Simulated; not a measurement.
# KNB3, PBE: a self-consistent calculation at fixed positions

Program: an electronic-structure code (development build), plane waves with its own PAW datasets. The cell is a known structure type with other elements put in, at an estimated volume. It was generated, and needn't be a real material.

## Input

Lengths are in Å, energies in eV and positions fractional. Keys for the starting density, mixing and convergence are left out.

```yaml
crystal:
  lattice:
    - [2.713175, 1.566455, 2.9385]
    - [-2.713175, 1.566455, 2.9385]
    - [0.0, -3.13291, 2.9385]
  atoms:
    - { symbol: K, position: [0.5, 0.5, 0.5] }
    - { symbol: "N", position: [0.0642, 0.0641, 0.0642] }
    - { symbol: B, position: [0.93183, 0.93179, 0.33146] }
    - { symbol: B, position: [0.33146, 0.93183, 0.93179] }
    - { symbol: B, position: [0.93179, 0.33146, 0.93183] }
kpoints:
  mp_grid: { grid: [4, 4, 4], shift: [0.0, 0.0, 0.0] }
magnetization:
  spin_polarized: false
scf:
  occupations: { method: fermi_dirac }
  lower_state_search: "off"
hamiltonian:
  pseudopotentials: { kind: paw }
  xc: pbe
basis:
  ecutwfc: 420
```

## Result

- Free energy: -2379.2636 eV per cell, -475.8527 eV per atom (its zero depends on the PAW datasets)
- Energy extrapolated to zero smearing: -2379.2146 eV per cell
- Valence electrons: 23
- k-points at the start of the run: 36
- Spin: not polarised

Electrons near each atom are the smooth valence density's integral over a sphere (radii in Å: K 1.40, N 1.02, B 1.15). The spheres may overlap, only waves up to 11 Å⁻¹ are summed, and the values aren't ionic charges.

| Atom | Electrons |
|---|---|
| K 1 | 8.01 |
| N 2 | 6.09 |
| B 3 | 3.59 |
| B 4 | 3.59 |
| B 5 | 3.59 |

Long-wave Fourier components of the smooth valence density, as its integral over the cell times exp(-iG·r), in electrons:

| h k l | d, Å | Re | Im |
|---|---|---|---|
| 0 0 1 | 4.147 | -0.26 | -1.37 |
| 0 1 0 | 4.147 | -0.25 | -1.37 |
| 1 0 0 | 4.147 | -0.26 | -1.37 |
| 1 1 0 | 3.215 | 8.29 | -4.31 |
| 0 1 1 | 3.215 | 8.29 | -4.31 |
| 1 0 1 | 3.215 | 8.28 | -4.32 |
| 1 1 1 | 2.938 | -2.46 | -6.91 |
| 0 1 -1 | 2.713 | 7.08 | 0.00 |
| 1 0 -1 | 2.713 | 7.08 | 0.00 |
| 1 -1 0 | 2.713 | 7.08 | 0.00 |
| 1 1 -1 | 2.270 | -2.55 | -2.32 |
| 1 -1 1 | 2.270 | -2.55 | -2.32 |
| 1 -1 -1 | 2.270 | -2.55 | 2.32 |
| 0 0 2 | 2.074 | 5.40 | -0.45 |

This state isn't known to be the ground state.
